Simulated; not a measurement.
# Ag2Ga2Se4, RPBE: a self-consistent calculation at fixed positions

Program: an electronic-structure code (development build), plane waves with its own PAW datasets. The cell matches entry 1509351 of the Crystallography Open Database, at 0.991 times its volume per atom.

## Input

Lengths are in Å, energies in eV and positions fractional. Keys for the starting density, mixing and convergence are left out.

```yaml
crystal:
  lattice:
    - [-2.97701544, 2.97701544, 5.42272359]
    - [2.97701544, -2.97701544, 5.42272359]
    - [2.97701544, 2.97701544, -5.42272359]
  atoms:
    - { symbol: Ag, position: [0.0, 0.0, 0.0] }
    - { symbol: Ag, position: [0.75, 0.25, 0.5] }
    - { symbol: Ga, position: [0.5, 0.5, 0.0] }
    - { symbol: Ga, position: [0.25, 0.75, 0.5] }
    - { symbol: Se, position: [0.375, 0.395, 0.52] }
    - { symbol: Se, position: [0.605, 0.125, 0.98] }
    - { symbol: Se, position: [0.875, 0.855, 0.48] }
    - { symbol: Se, position: [0.145, 0.625, 0.02] }
kpoints:
  mp_grid: { grid: [4, 4, 4], shift: [0.0, 0.0, 0.0] }
magnetization:
  spin_polarized: false
scf:
  occupations: { method: fermi_dirac, width: 0.0357 }
  lower_state_search: "off"
hamiltonian:
  pseudopotentials: { kind: paw }
  xc: rpbe
basis:
  ecutwfc: 420
```

## Result

- Free energy: -44678.1767 eV per cell, -5584.7721 eV per atom (its zero depends on the PAW datasets)
- Energy extrapolated to zero smearing: -44678.1767 eV per cell
- Valence electrons: 128
- k-points at the start of the run: 13
- Spin: not polarised

Electrons near each atom are the smooth valence density's integral over a sphere (radii in Å: Ag 1.40, Ga 1.40, Se 1.40). The spheres may overlap, only waves up to 11 Å⁻¹ are summed, and the values aren't ionic charges.

| Atom | Electrons |
|---|---|
| Ag 1 | 18.17 |
| Ag 2 | 18.17 |
| Ga 3 | 12.08 |
| Ga 4 | 12.08 |
| Se 5 | 15.14 |
| Se 6 | 15.14 |
| Se 7 | 15.14 |
| Se 8 | 15.14 |

Long-wave Fourier components of the smooth valence density, as its integral over the cell times exp(-iG·r), in electrons:

| h k l | d, Å | Re | Im |
|---|---|---|---|
| 0 1 0 | 5.219 | 2.77 | -2.77 |
| 0 1 -1 | 5.219 | 2.77 | 2.77 |
| 1 0 0 | 5.219 | 2.77 | 2.77 |
| 1 0 -1 | 5.219 | 2.77 | -2.77 |
| 0 2 -1 | 3.325 | 46.1 | -46.0 |
| 1 1 0 | 3.325 | 46.1 | 46.0 |
| 1 1 -2 | 3.325 | 46.1 | 46.0 |
| 2 0 -1 | 3.325 | 46.1 | -46.0 |
| 1 2 -2 | 3.090 | 5.80 | -5.80 |
| 1 2 -1 | 3.090 | 5.80 | 5.80 |
| 2 1 -1 | 3.090 | 5.80 | -5.80 |
| 2 1 -2 | 3.090 | 5.80 | 5.80 |
| 1 -1 1 | 2.977 | 0.49 | 0.00 |
| 1 -1 -1 | 2.977 | 0.49 | 0.00 |

This state isn't known to be the ground state.
